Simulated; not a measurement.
# Cl4Be2, PBE: a self-consistent calculation at fixed positions

Program: an electronic-structure code (development build), plane waves with its own PAW datasets. The cell is a known structure type with other elements put in, at an estimated volume. It was generated, and needn't be a real material.

## Input

Lengths are in Å, energies in eV and positions fractional. Keys for the starting density, mixing and convergence are left out.

```yaml
crystal:
  lattice:
    - [0.0, 0.0, 5.325585]
    - [5.350565, 0.0, 0.0]
    - [2.675283, 4.998441, -2.662793]
  atoms:
    - { symbol: Cl, position: [0.11501, 0.09919, 0.23002] }
    - { symbol: Cl, position: [0.88499, 0.90081, 0.76998] }
    - { symbol: Cl, position: [0.38499, 0.32921, 0.76998] }
    - { symbol: Cl, position: [0.61501, 0.67079, 0.23002] }
    - { symbol: Be, position: [0.25, 0.0, 0.0] }
    - { symbol: Be, position: [0.75, 0.0, 0.0] }
kpoints:
  mp_grid: { grid: [4, 4, 4], shift: [0.0, 0.0, 0.5] }
magnetization:
  spin_polarized: false
scf:
  occupations: { method: fermi_dirac }
  lower_state_search: "off"
hamiltonian:
  pseudopotentials: { kind: paw }
  xc: pbe
basis:
  ecutwfc: 420
```

## Result

- Free energy: -4511.9151 eV per cell, -751.9858 eV per atom (its zero depends on the PAW datasets)
- Energy extrapolated to zero smearing: -4511.9151 eV per cell
- Valence electrons: 32
- k-points at the start of the run: 17
- Spin: not polarised

Electrons near each atom are the smooth valence density's integral over a sphere (radii in Å: Cl 1.28, Be 1.31). The spheres may overlap, only waves up to 11 Å⁻¹ are summed, and the values aren't ionic charges.

| Atom | Electrons |
|---|---|
| Cl 1 | 6.26 |
| Cl 2 | 6.26 |
| Cl 3 | 6.26 |
| Cl 4 | 6.26 |
| Be 5 | 2.23 |
| Be 6 | 2.23 |

Long-wave Fourier components of the smooth valence density, as its integral over the cell times exp(-iG·r), in electrons:

| h k l | d, Å | Re | Im |
|---|---|---|---|
| 0 0 1 | 4.998 | 5.06 | 0.00 |
| 0 1 1 | 4.717 | 5.66 | 0.00 |
| 0 1 0 | 4.717 | 5.66 | 0.00 |
| 1 1 1 | 3.012 | -13.6 | 0.00 |
| 1 -1 0 | 3.012 | 13.6 | 0.00 |
| 1 -1 -2 | 3.012 | -13.6 | 0.00 |
| 1 1 -1 | 3.012 | 13.6 | 0.00 |
| 0 1 2 | 2.829 | -0.95 | 0.00 |
| 0 1 -1 | 2.829 | -0.95 | 0.00 |
| 0 2 1 | 2.675 | -9.59 | 0.00 |
| 2 0 -1 | 2.663 | 11.1 | 0.00 |
| 0 0 2 | 2.499 | -9.20 | 0.00 |
| 0 2 2 | 2.359 | -0.75 | 0.00 |
| 0 2 0 | 2.359 | -0.75 | 0.00 |

This state isn't known to be the ground state.
